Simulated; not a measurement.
# SbCu2O2, r2SCAN: a self-consistent calculation at fixed positions

Program: an electronic-structure code (development build), plane waves with its own PAW datasets. The cell is a known structure type with other elements put in, at an estimated volume. It was generated, and needn't be a real material.

## Input

Lengths are in Å, energies in eV and positions fractional. Keys for the starting density, mixing and convergence are left out.

```yaml
crystal:
  lattice:
    - [3.006848, 0.0, 0.0]
    - [-1.503424, 2.604009, 0.0]
    - [-1.503424, 0.868003, 8.250555]
  atoms:
    - { symbol: Sb, position: [0.0, 0.0, 0.0] }
    - { symbol: Cu, position: [0.21395, 0.78605, 0.64185] }
    - { symbol: Cu, position: [0.78605, 0.21395, 0.35815] }
    - { symbol: O, position: [0.37589, 0.62411, 0.12767] }
    - { symbol: O, position: [0.62411, 0.37589, 0.87233] }
kpoints:
  mp_grid: { grid: [7, 7, 2], shift: [0.5, 0.5, 0.0] }
magnetization:
  spin_polarized: false
scf:
  occupations: { method: fermi_dirac }
  lower_state_search: "off"
hamiltonian:
  pseudopotentials: { kind: paw }
  xc: r2scan
basis:
  ecutwfc: 500
```

## Result

- Free energy: -20891.6260 eV per cell, -4178.3252 eV per atom (its zero depends on the PAW datasets)
- Energy extrapolated to zero smearing: -20891.5924 eV per cell
- Valence electrons: 65
- k-points at the start of the run: 32
- Spin: not polarised

Electrons near each atom are the smooth valence density's integral over a sphere (radii in Å: Sb 1.40, Cu 1.40, O 0.95). The spheres may overlap, only waves up to 11 Å⁻¹ are summed, and the values aren't ionic charges.

| Atom | Electrons |
|---|---|
| Sb 1 | 13.92 |
| Cu 2 | 18.06 |
| Cu 3 | 18.06 |
| O 4 | 5.88 |
| O 5 | 5.88 |

Long-wave Fourier components of the smooth valence density, as its integral over the cell times exp(-iG·r), in electrons:

| h k l | d, Å | Re | Im |
|---|---|---|---|
| 0 0 1 | 8.251 | -1.36 | 0.00 |
| 0 0 2 | 4.125 | 3.74 | 0.00 |
| 0 0 3 | 2.750 | 27.0 | 0.00 |
| 0 1 0 | 2.590 | 8.14 | 0.00 |
| 1 0 0 | 2.590 | 8.14 | 0.00 |
| 1 -1 -1 | 2.590 | 8.14 | 0.00 |
| 0 1 1 | 2.548 | -16.4 | 0.00 |
| 1 0 -1 | 2.548 | -16.4 | 0.00 |
| 1 -1 0 | 2.548 | -16.4 | 0.00 |
| 0 1 -1 | 2.400 | 15.7 | 0.00 |
| 1 0 1 | 2.400 | 15.7 | 0.00 |
| 1 -1 -2 | 2.400 | 15.7 | 0.00 |
| 0 1 2 | 2.305 | 35.1 | 0.00 |
| 1 0 -2 | 2.305 | 35.1 | 0.00 |

This state isn't known to be the ground state.
